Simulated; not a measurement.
# Ca6Cu2Ge7, a composed functional: a self-consistent calculation at fixed positions

Program: an electronic-structure code (development build), plane waves with its own PAW datasets. The cell is a known structure type with other elements put in, then strained and with its atoms displaced. It was generated, and needn't be a real material.

## Input

Lengths are in Å, energies in eV and positions fractional. Keys for the starting density, mixing and convergence are left out.

```yaml
crystal:
  lattice:
    - [-0.051777, 4.264357, -0.048459]
    - [6.897463, -2.213048, 0.012012]
    - [0.848988, 0.121346, -11.766523]
  atoms:
    - { symbol: Ca, position: [0.625767, 0.279711, 0.986453] }
    - { symbol: Ca, position: [0.390608, 0.735889, 0.008417] }
    - { symbol: Ca, position: [0.469905, 0.912048, 0.696826] }
    - { symbol: Ca, position: [0.51738, 0.089523, 0.308691] }
    - { symbol: Ca, position: [0.178822, 0.384605, 0.702443] }
    - { symbol: Ca, position: [0.805916, 0.612747, 0.292462] }
    - { symbol: Cu, position: [0.849917, 0.670459, 0.60553] }
    - { symbol: Cu, position: [0.14722, 0.341764, 0.384747] }
    - { symbol: Ge, position: [0.8443, 0.625023, 0.813682] }
    - { symbol: Ge, position: [0.197475, 0.370384, 0.177473] }
    - { symbol: Ge, position: [0.014427, 0.016117, 0.882709] }
    - { symbol: Ge, position: [0.989084, 0.982674, 0.11176] }
    - { symbol: Ge, position: [0.675996, 0.322272, 0.519139] }
    - { symbol: Ge, position: [0.340529, 0.680702, 0.483696] }
    - { symbol: Ge, position: [0.009716, 0.013407, 0.504935] }
kpoints:
  mp_grid: { grid: [5, 3, 2], shift: [0.5, 0.0, 0.5] }
magnetization:
  spin_polarized: false
scf:
  occupations: { method: fermi_dirac }
  lower_state_search: "off"
hamiltonian:
  pseudopotentials: { kind: paw }
  xc:
    exchange: { pbe: { weight: 1.0, kappa: 1.09, mu: 0.2457 } }
    correlation: { pbe: { weight: 1.0, beta: 0.0756 } }
basis:
  ecutwfc: 420
```

## Result

- Free energy: -54394.8622 eV per cell, -3626.3241 eV per atom (its zero depends on the PAW datasets)
- Energy extrapolated to zero smearing: -54394.7916 eV per cell
- Valence electrons: 196
- k-points at the start of the run: 15
- Spin: not polarised

Electrons near each atom are the smooth valence density's integral over a sphere (radii in Å: Ca 1.40, Cu 1.40, Ge 1.40). The spheres may overlap, only waves up to 11 Å⁻¹ are summed, and the values aren't ionic charges.

| Atom | Electrons |
|---|---|
| Ca 1 | 8.44 |
| Ca 2 | 8.45 |
| Ca 3 | 8.50 |
| Ca 4 | 8.48 |
| Ca 5 | 8.50 |
| Ca 6 | 8.48 |
| Cu 7 | 18.71 |
| Cu 8 | 18.69 |
| Ge 9 | 12.95 |
| Ge 10 | 12.93 |
| Ge 11 | 12.85 |
| Ge 12 | 12.85 |
| Ge 13 | 12.86 |
| Ge 14 | 12.88 |
| Ge 15 | 12.83 |

Long-wave Fourier components of the smooth valence density, as its integral over the cell times exp(-iG·r), in electrons:

| h k l | d, Å | Re | Im |
|---|---|---|---|
| 0 0 1 | 11.763 | -30.4 | 0.80 |
| 0 1 0 | 6.851 | -9.70 | -0.50 |
| 0 1 1 | 6.121 | -8.25 | 1.36 |
| 0 0 2 | 5.881 | 19.9 | -1.10 |
| 0 1 -1 | 5.738 | 48.0 | -1.67 |
| 0 1 2 | 4.636 | 25.6 | -0.31 |
| 0 1 -2 | 4.308 | -4.71 | 1.39 |
| 1 -1 0 | 4.100 | 24.4 | -0.40 |
| 1 0 0 | 4.041 | 33.0 | -1.26 |
| 0 0 3 | 3.921 | -14.4 | 1.09 |
| 1 0 1 | 3.874 | -23.3 | 2.01 |
| 1 -1 -1 | 3.872 | -15.6 | 1.76 |
| 1 -1 1 | 3.871 | 29.8 | -3.35 |
| 1 0 -1 | 3.772 | 20.6 | -3.80 |

This state isn't known to be the ground state.
